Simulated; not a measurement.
# B4Ir4V2, a composed functional: a self-consistent calculation at fixed positions

Program: an electronic-structure code (development build), plane waves with its own PAW datasets. The cell is a known structure type with other elements put in, then strained and with its atoms displaced. It was generated, and needn't be a real material.

## Input

Lengths are in Å, energies in eV and positions fractional. Keys for the starting density, mixing and convergence are left out.

```yaml
crystal:
  lattice:
    - [-0.002047, 4.189857, 2.658483]
    - [2.5e-05, -4.19078, 2.659936]
    - [4.854866, -0.000739, -2.661054]
  atoms:
    - { symbol: B, position: [0.317223, 0.693441, 0.978713] }
    - { symbol: B, position: [0.675665, 0.330078, 0.999442] }
    - { symbol: B, position: [0.438077, 0.580334, 0.494717] }
    - { symbol: B, position: [0.050375, 0.923202, 0.482955] }
    - { symbol: Ir, position: [0.365931, 0.374263, 0.76021] }
    - { symbol: Ir, position: [0.627594, 0.640026, 0.252829] }
    - { symbol: Ir, position: [0.378882, 0.889808, 0.749076] }
    - { symbol: Ir, position: [0.100591, 0.602654, 0.23417] }
    - { symbol: V, position: [0.010662, 0.004147, 0.014685] }
    - { symbol: V, position: [0.75373, 0.270913, 0.494269] }
kpoints:
  mp_grid: { grid: [5, 5, 4], shift: [0.0, 0.0, 0.0] }
magnetization:
  spin_polarized: false
scf:
  occupations: { method: fermi_dirac }
  lower_state_search: "off"
hamiltonian:
  pseudopotentials: { kind: paw }
  xc: { exchange: r2scan, correlation: pbe }
basis:
  ecutwfc: 500
```

## Result

- Free energy: -54239.9070 eV per cell, -5423.9907 eV per atom (its zero depends on the PAW datasets)
- Energy extrapolated to zero smearing: -54239.8016 eV per cell
- Valence electrons: 106
- k-points at the start of the run: 51
- Spin: not polarised

Electrons near each atom are the smooth valence density's integral over a sphere (radii in Å: B 1.15, Ir 1.40, V 1.40). The spheres may overlap, only waves up to 11 Å⁻¹ are summed, and the values aren't ionic charges.

| Atom | Electrons |
|---|---|
| B 1 | 4.35 |
| B 2 | 4.71 |
| B 3 | 4.12 |
| B 4 | 4.35 |
| Ir 5 | 17.48 |
| Ir 6 | 17.66 |
| Ir 7 | 17.51 |
| Ir 8 | 17.44 |
| V 9 | 12.00 |
| V 10 | 11.96 |

Long-wave Fourier components of the smooth valence density, as its integral over the cell times exp(-iG·r), in electrons:

| h k l | d, Å | Re | Im |
|---|---|---|---|
| 0 0 1 | 4.854 | 1.89 | -1.33 |
| 1 -1 0 | 4.190 | 0.11 | -1.01 |
| 0 1 -1 | 4.077 | -9.54 | -10.0 |
| 1 0 -1 | 4.077 | -11.6 | 9.30 |
| 0 1 0 | 4.075 | -10.2 | 8.22 |
| 1 0 0 | 4.074 | -7.55 | -8.55 |
| 1 -1 -1 | 3.173 | 11.9 | 1.10 |
| 1 -1 1 | 3.171 | 13.0 | -0.57 |
| 1 1 -1 | 2.659 | 0.29 | 0.89 |
| 1 0 -2 | 2.626 | 18.4 | 21.1 |
| 0 1 -2 | 2.626 | 15.4 | -16.6 |
| 0 1 1 | 2.625 | 18.6 | 18.3 |
| 1 0 1 | 2.624 | 20.6 | -22.1 |
| 0 0 2 | 2.427 | -13.2 | -0.50 |

This state isn't known to be the ground state.
